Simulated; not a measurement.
# Pd3Tl3Y3, a composed functional: a self-consistent calculation at fixed positions

Program: an electronic-structure code (development build), plane waves with its own PAW datasets. The cell is strained, with displaced atoms. It was generated, and needn't be a real material.

## Input

Lengths are in Å, energies in eV and positions fractional. Keys for the starting density, mixing and convergence are left out.

```yaml
crystal:
  lattice:
    - [4.066576, 6.826274, 0.048038]
    - [-3.863709, 6.709149, 0.123152]
    - [-0.036364, 0.047849, 3.809067]
  atoms:
    - { symbol: Pd, position: [0.978357, 0.018827, 0.529918] }
    - { symbol: Tl, position: [0.248897, 0.713768, 0.032761] }
    - { symbol: Tl, position: [0.780837, 0.953652, 0.985751] }
    - { symbol: Tl, position: [0.959628, 0.265579, 0.04205] }
    - { symbol: Pd, position: [0.351774, 0.360148, 0.949476] }
    - { symbol: Pd, position: [0.627961, 0.693369, 0.007265] }
    - { symbol: "Y", position: [0.570887, 0.438348, 0.392615] }
    - { symbol: "Y", position: [0.430338, 0.954529, 0.496421] }
    - { symbol: "Y", position: [0.957923, 0.586516, 0.471616] }
kpoints:
  mp_grid: { grid: [3, 3, 5], shift: [0.5, 0.0, 0.5] }
magnetization:
  spin_polarized: false
scf:
  occupations: { method: methfessel_paxton, width: 0.0899 }
  lower_state_search: "off"
hamiltonian:
  pseudopotentials: { kind: paw }
  xc:
    exchange: { pbe: { weight: 1.0, kappa: 1.103, mu: 0.1911 } }
    correlation: lda
basis:
  ecutwfc: 420
```

## Result

- Free energy: -67150.1297 eV per cell, -7461.1255 eV per atom (its zero depends on the PAW datasets)
- Energy extrapolated to zero smearing: -67150.1292 eV per cell
- Valence electrons: 126
- k-points at the start of the run: 23
- Spin: not polarised

Electrons near each atom are the smooth valence density's integral over a sphere (radii in Å: Pd 1.40, Tl 1.40, Y 1.40). The spheres may overlap, only waves up to 11 Å⁻¹ are summed, and the values aren't ionic charges.

| Atom | Electrons |
|---|---|
| Pd 1 | 17.48 |
| Tl 2 | 11.59 |
| Tl 3 | 11.54 |
| Tl 4 | 11.53 |
| Pd 5 | 17.40 |
| Pd 6 | 17.59 |
| Y 7 | 9.05 |
| Y 8 | 8.91 |
| Y 9 | 8.88 |

Long-wave Fourier components of the smooth valence density, as its integral over the cell times exp(-iG·r), in electrons:

| h k l | d, Å | Re | Im |
|---|---|---|---|
| 1 0 0 | 6.931 | 0.49 | 6.02 |
| 1 1 0 | 6.764 | 10.6 | 0.08 |
| 0 1 0 | 6.751 | -0.31 | 7.67 |
| 2 1 0 | 3.971 | 26.6 | -5.24 |
| 1 -1 0 | 3.963 | 25.8 | 17.0 |
| 1 2 0 | 3.870 | 18.6 | -6.10 |
| 0 0 1 | 3.808 | 20.2 | -2.57 |
| 2 0 0 | 3.465 | 12.9 | 12.7 |
| 2 2 0 | 3.382 | -3.10 | 6.29 |
| 0 2 0 | 3.375 | 4.19 | 5.77 |
| 0 1 1 | 3.359 | -13.6 | 8.79 |
| 1 1 1 | 3.355 | -14.5 | 1.92 |
| 1 0 -1 | 3.343 | -19.0 | -2.48 |
| 1 0 1 | 3.332 | -12.4 | -0.44 |

This state isn't known to be the ground state.
